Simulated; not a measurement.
# GaMn3C, a composed functional: a self-consistent calculation at fixed positions

Program: an electronic-structure code (development build), plane waves with its own PAW datasets. The cell matches entry 1008110 of the Crystallography Open Database, at 1.024 times its volume per atom.

## Input

Lengths are in Å, energies in eV and positions fractional. Keys for the starting density, mixing and convergence are left out.

```yaml
crystal:
  lattice:
    - [3.927094, 0.0, 0.0]
    - [0.0, 3.927094, 0.0]
    - [0.0, 0.0, 3.927094]
  atoms:
    - { symbol: Ga, position: [0.0, 0.0, 0.0] }
    - { symbol: Mn, position: [0.0, 0.5, 0.5] }
    - { symbol: Mn, position: [0.5, 0.0, 0.5] }
    - { symbol: Mn, position: [0.5, 0.5, 0.0] }
    - { symbol: C, position: [0.5, 0.5, 0.5] }
kpoints:
  mp_grid: { grid: [5, 5, 5], shift: [0.0, 0.0, 0.0] }
magnetization:
  spin_polarized: false
scf:
  occupations: { method: fermi_dirac }
  lower_state_search: "off"
hamiltonian:
  pseudopotentials: { kind: paw }
  xc: { exchange: rpbe, correlation: lda }
basis:
  ecutwfc: 420
```

## Result

- Free energy: -15869.4906 eV per cell, -3173.8981 eV per atom (its zero depends on the PAW datasets)
- Energy extrapolated to zero smearing: -15869.3312 eV per cell
- Valence electrons: 62
- k-points at the start of the run: 10
- Spin: not polarised

Electrons near each atom are the smooth valence density's integral over a sphere (radii in Å: Ga 1.40, Mn 1.40, C 1.06). The spheres may overlap, only waves up to 11 Å⁻¹ are summed, and the values aren't ionic charges.

| Atom | Electrons |
|---|---|
| Ga 1 | 12.08 |
| Mn 2 | 14.93 |
| Mn 3 | 14.93 |
| Mn 4 | 14.93 |
| C 5 | 4.23 |

Long-wave Fourier components of the smooth valence density, as its integral over the cell times exp(-iG·r), in electrons:

| h k l | d, Å | Re | Im |
|---|---|---|---|
| 0 0 1 | 3.927 | -4.61 | 0.00 |
| 0 1 0 | 3.927 | -4.61 | 0.00 |
| 1 0 0 | 3.927 | -4.61 | 0.00 |
| 0 1 1 | 2.777 | 0.96 | 0.00 |
| 0 1 -1 | 2.777 | 0.96 | 0.00 |
| 1 0 1 | 2.777 | 0.96 | 0.00 |
| 1 0 -1 | 2.777 | 0.96 | 0.00 |
| 1 1 0 | 2.777 | 0.96 | 0.00 |
| 1 -1 0 | 2.777 | 0.96 | 0.00 |
| 1 1 1 | 2.267 | 31.3 | 0.00 |
| 1 1 -1 | 2.267 | 31.3 | 0.00 |
| 1 -1 1 | 2.267 | 31.3 | 0.00 |
| 1 -1 -1 | 2.267 | 31.3 | 0.00 |
| 0 0 2 | 1.964 | 30.1 | 0.00 |

This state isn't known to be the ground state.
